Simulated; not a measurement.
# Sc3Cu, PBE +U with spin-orbit coupling: a self-consistent calculation at fixed positions

Program: an electronic-structure code (development build), plane waves with its own PAW datasets. The cell is a known structure type with other elements put in, then strained and with its atoms displaced. It was generated, and needn't be a real material.

## Input

Lengths are in Å, energies in eV and positions fractional. Keys for the starting density, mixing and convergence are left out.

```yaml
crystal:
  lattice:
    - [4.363755, -0.038965, -0.002827]
    - [-0.038965, 4.349885, -0.028519]
    - [-0.002827, -0.028519, 4.35418]
  atoms:
    - { symbol: Sc, position: [0.021138, 0.475771, 0.484835] }
    - { symbol: Sc, position: [0.571872, 0.05141, 0.525606] }
    - { symbol: Sc, position: [0.595533, 0.475291, 0.996443] }
    - { symbol: Cu, position: [0.025501, 0.05354, 0.999918], spin: 1, spin_axis: [-0.00065, -0.00655, 0.99998] }
kpoints:
  mp_grid: { grid: [4, 4, 4], shift: [0.5, 0.5, 0.5] }
magnetization:
  noncollinear: true
  spin_orbit: true
scf:
  occupations: { method: fermi_dirac }
hamiltonian:
  pseudopotentials: { kind: paw_fr }
  xc: pbe
  hubbard:
    projectors: all-electron-ortho-atomic
    sites: [{ species: Cu, l: d, u_eff: 5.44 }]
basis:
  ecutwfc: 420
```

## Result

- Free energy: -13031.6203 eV per cell, -3257.9051 eV per atom (its zero depends on the PAW datasets)
- Energy extrapolated to zero smearing: -13031.5147 eV per cell
- Valence electrons: 52
- k-points at the start of the run: 64
- Spin: spinor wavefunctions
- Total spin moment of the cell: about (0.0, 0.0, 0.8) μB

Electrons near each atom are the smooth valence density's integral over a sphere (radii in Å: Sc 1.40, Cu 1.40). The spheres may overlap, only waves up to 11 Å⁻¹ are summed, and the values aren't ionic charges. The spin moments are the program's own, under a smooth weight round each atom that overlaps its neighbours', so an atom can show some of a neighbour's spin and they needn't add up to the total.

| Atom | Electrons | Spin moment (x, y, z), μB |
|---|---|---|
| Sc 1 | 9.63 | 0.00, 0.00, 0.18 |
| Sc 2 | 9.63 | 0.00, 0.00, 0.18 |
| Sc 3 | 9.67 | 0.00, 0.00, 0.16 |
| Cu 4 | 18.54 | 0.00, 0.00, 0.03 |

Eigenvalues of the Hubbard occupation matrices (spin and orbital together):

- Cu 4 3d: 0.97 0.98 0.98 0.98 0.98 0.98 0.98 0.98 0.98 0.98

Long-wave Fourier components of the smooth valence density, as its integral over the cell times exp(-iG·r), in electrons:

| h k l | d, Å | Re | Im |
|---|---|---|---|
| 1 0 0 | 4.363 | 10.5 | 4.51 |
| 0 0 1 | 4.354 | 8.62 | 0.73 |
| 0 1 0 | 4.349 | 7.32 | -10.7 |
| 1 -1 0 | 3.108 | 6.68 | 0.83 |
| 0 1 -1 | 3.097 | 7.70 | -4.33 |
| 1 0 -1 | 3.084 | 9.31 | 0.95 |
| 1 0 1 | 3.080 | 8.09 | -2.31 |
| 0 1 1 | 3.057 | 8.23 | -1.48 |
| 1 1 0 | 3.053 | 7.88 | -5.47 |
| 1 -1 1 | 2.540 | 27.6 | -3.76 |
| 1 -1 -1 | 2.520 | 27.2 | -3.19 |
| 1 1 -1 | 2.512 | 26.1 | -12.2 |
| 1 1 1 | 2.488 | 24.8 | -12.1 |
| 2 0 0 | 2.182 | 20.4 | -13.0 |

This state isn't known to be the ground state.
